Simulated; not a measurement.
# Sm2Sb2, PBE: a self-consistent calculation at fixed positions

Program: an electronic-structure code (development build), plane waves with its own PAW datasets. The cell matches entry 9008720 of the Crystallography Open Database, at 0.973 times its volume per atom.

## Input

Lengths are in Å, energies in eV and positions fractional. Keys for the starting density, mixing and convergence are left out.

```yaml
crystal:
  lattice:
    - [0.0, 6.21428653, 6.21428653]
    - [3.10714326, 0.0, 3.10714326]
    - [3.10714326, 3.10714326, 0.0]
  atoms:
    - { symbol: Sm, position: [0.0, 0.0, 0.0], spin: 5.0 }
    - { symbol: Sm, position: [0.5, 0.0, 0.0], spin: -5.0 }
    - { symbol: Sb, position: [0.25, 0.5, 0.5], spin: 0.0 }
    - { symbol: Sb, position: [0.75, 0.5, 0.5], spin: 0.0 }
kpoints:
  mp_grid: { grid: [3, 5, 5], shift: [0.0, 0.0, 0.0] }
magnetization:
  spin_polarized: true
scf:
  occupations: { method: fermi_dirac, width: 0.0849 }
hamiltonian:
  pseudopotentials: { kind: paw }
  xc: pbe
basis:
  ecutwfc: 420
```

## Result

- Free energy: -29461.8708 eV per cell, -7365.4677 eV per atom (its zero depends on the PAW datasets)
- Energy extrapolated to zero smearing: -29461.6953 eV per cell
- Valence electrons: 62
- k-points at the start of the run: 24
- Spin: collinear
- Total spin moment of the cell: about 0.0 μB

Electrons near each atom are the smooth valence density's integral over a sphere (radii in Å: Sm 1.40, Sb 1.40). The spheres may overlap, only waves up to 11 Å⁻¹ are summed, and the values aren't ionic charges. The spin moments are the program's own, from other spheres that don't overlap.

| Atom | Electrons | Spin moment, μB |
|---|---|---|
| Sm 1 | 13.75 | 5.49 |
| Sm 2 | 13.75 | -5.49 |
| Sb 3 | 13.30 | 0.00 |
| Sb 4 | 13.30 | 0.00 |

Long-wave Fourier components of the smooth valence density, as its integral over the cell times exp(-iG·r), in electrons:

| h k l | d, Å | Re | Im |
|---|---|---|---|
| 2 0 0 | 3.588 | -0.20 | 0.00 |
| 0 0 1 | 3.588 | -0.20 | 0.00 |
| 0 1 0 | 3.588 | -0.20 | 0.00 |
| 2 1 1 | 3.588 | -0.22 | 0.00 |
| 0 1 1 | 3.107 | 36.3 | 0.00 |
| 2 0 1 | 3.107 | 36.3 | 0.00 |
| 2 1 0 | 3.107 | 36.3 | 0.00 |
| 2 -1 0 | 2.197 | 25.0 | 0.00 |
| 2 0 -1 | 2.197 | 25.0 | 0.00 |
| 4 1 1 | 2.197 | 25.0 | 0.00 |
| 0 1 -1 | 2.197 | 25.0 | 0.00 |
| 2 1 2 | 2.197 | 25.0 | 0.00 |
| 2 2 1 | 2.197 | 25.0 | 0.00 |
| 2 -1 -1 | 1.874 | -1.49 | 0.00 |

This state isn't known to be the ground state. An open f shell has many self-consistent states, and a run often ends in a higher one.
